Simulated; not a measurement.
# Tl3NLi6, a composed functional: a self-consistent calculation at fixed positions

Program: an electronic-structure code (development build), plane waves with its own PAW datasets. The cell is a known structure type with other elements put in, at an estimated volume. It was generated, and needn't be a real material.

## Input

Lengths are in Å, energies in eV and positions fractional. Keys for the starting density, mixing and convergence are left out.

```yaml
crystal:
  lattice:
    - [0.0, 4.45721, 4.45721]
    - [4.45721, 0.0, 4.45721]
    - [4.45721, 4.45721, 0.0]
  atoms:
    - { symbol: Tl, position: [0.0, 0.0, 0.0] }
    - { symbol: Tl, position: [0.25, 0.25, 0.25] }
    - { symbol: Tl, position: [0.75, 0.75, 0.75] }
    - { symbol: "N", position: [0.5, 0.5, 0.5] }
    - { symbol: Li, position: [0.6779, 0.3221, 0.6779] }
    - { symbol: Li, position: [0.6779, 0.3221, 0.3221] }
    - { symbol: Li, position: [0.3221, 0.6779, 0.3221] }
    - { symbol: Li, position: [0.3221, 0.6779, 0.6779] }
    - { symbol: Li, position: [0.6779, 0.6779, 0.3221] }
    - { symbol: Li, position: [0.3221, 0.3221, 0.6779] }
kpoints:
  mp_grid: { grid: [4, 4, 4], shift: [0.0, 0.0, 0.0] }
magnetization:
  spin_polarized: false
scf:
  occupations: { method: fermi_dirac }
  lower_state_search: "off"
hamiltonian:
  pseudopotentials: { kind: paw }
  xc: { exchange: r2scan, correlation: pbe }
basis:
  ecutwfc: 500
```

## Result

- Free energy: -35984.8705 eV per cell, -3598.4870 eV per atom (its zero depends on the PAW datasets)
- Energy extrapolated to zero smearing: -35984.8191 eV per cell
- Valence electrons: 62
- k-points at the start of the run: 8
- Spin: not polarised

Electrons near each atom are the smooth valence density's integral over a sphere (radii in Å: Tl 1.40, N 1.02, Li 1.40). The spheres may overlap, only waves up to 11 Å⁻¹ are summed, and the values aren't ionic charges.

| Atom | Electrons |
|---|---|
| Tl 1 | 11.27 |
| Tl 2 | 11.24 |
| Tl 3 | 11.24 |
| N 4 | 5.38 |
| Li 5 | 4.07 |
| Li 6 | 4.07 |
| Li 7 | 4.07 |
| Li 8 | 4.07 |
| Li 9 | 4.07 |
| Li 10 | 4.07 |

Long-wave Fourier components of the smooth valence density, as its integral over the cell times exp(-iG·r), in electrons:

| h k l | d, Å | Re | Im |
|---|---|---|---|
| 0 0 1 | 5.147 | -0.78 | 0.00 |
| 0 1 0 | 5.147 | -0.78 | 0.00 |
| 1 0 0 | 5.147 | -0.78 | 0.00 |
| 1 1 1 | 5.147 | -0.78 | 0.00 |
| 0 1 1 | 4.457 | 1.40 | 0.00 |
| 1 0 1 | 4.457 | 1.40 | 0.00 |
| 1 1 0 | 4.457 | 1.40 | 0.00 |
| 0 1 -1 | 3.152 | 24.9 | 0.00 |
| 1 0 -1 | 3.152 | 24.9 | 0.00 |
| 1 1 2 | 3.152 | 24.9 | 0.00 |
| 1 2 1 | 3.152 | 24.9 | 0.00 |
| 1 -1 0 | 3.152 | 24.9 | 0.00 |
| 2 1 1 | 3.152 | 24.9 | 0.00 |
| 0 1 2 | 2.688 | 2.88 | 0.00 |

This state isn't known to be the ground state.
